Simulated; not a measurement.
# C2H2, r2SCAN: a self-consistent calculation at fixed positions

Program: an electronic-structure code (development build), plane waves with its own PAW datasets. The system is an isolated atom, molecule or cluster in a periodic box.

## Input

Lengths are in Å, energies in eV and positions fractional. Keys for the starting density, mixing and convergence are left out.

```yaml
crystal:
  lattice:
    - [12.366011, 0.0, 0.0]
    - [0.0, 9.462172, 0.0]
    - [0.0, 0.0, 10.366871]
  atoms:
    - { symbol: C, position: [0.452082755, 0.493944574, 0.463243406] }
    - { symbol: C, position: [0.547993812, 0.506055426, 0.513474217] }
    - { symbol: H, position: [0.377954422, 0.49961765, 0.450838866] }
    - { symbol: H, position: [0.622045578, 0.504200802, 0.549161134] }
kpoints:
  mp_grid: { grid: [1, 1, 1], shift: [0.0, 0.0, 0.0] }
magnetization:
  spin_polarized: false
scf:
  occupations: { method: fermi_dirac }
  lower_state_search: "off"
hamiltonian:
  pseudopotentials: { kind: paw }
  xc: r2scan
basis:
  ecutwfc: 500
```

## Result

- Free energy: -531.6591 eV per cell, -132.9148 eV per atom (its zero depends on the PAW datasets)
- Energy extrapolated to zero smearing: -531.6591 eV per cell
- Valence electrons: 10
- k-points at the start of the run: 1
- Spin: not polarised

Electrons near each atom are the smooth valence density's integral over a sphere (radii in Å: C 1.06, H 0.66). The spheres may overlap, only waves up to 11 Å⁻¹ are summed, and the values aren't ionic charges.

| Atom | Electrons |
|---|---|
| C 1 | 4.40 |
| C 2 | 4.33 |
| H 3 | 1.07 |
| H 4 | 0.97 |

Long-wave Fourier components of the smooth valence density, as its integral over the cell times exp(-iG·r), in electrons:

| h k l | d, Å | Re | Im |
|---|---|---|---|
| 1 0 0 | 12.366 | -8.89 | 0.00 |
| 0 0 1 | 10.367 | -9.32 | -0.58 |
| 0 1 0 | 9.462 | -9.40 | 0.02 |
| 1 0 1 | 7.944 | 7.65 | 0.51 |
| 1 0 -1 | 7.944 | 8.93 | -0.55 |
| 1 1 0 | 7.515 | 8.26 | -0.01 |
| 1 -1 0 | 7.515 | 8.45 | 0.02 |
| 0 1 1 | 6.989 | 8.72 | 0.52 |
| 0 1 -1 | 6.989 | 8.81 | -0.56 |
| 2 0 0 | 6.183 | 6.12 | 0.01 |
| 1 1 1 | 6.084 | -7.05 | -0.46 |
| 1 1 -1 | 6.084 | -8.36 | 0.53 |
| 1 -1 1 | 6.084 | -7.31 | -0.50 |
| 1 -1 -1 | 6.084 | -8.46 | 0.50 |

This state isn't known to be the ground state.
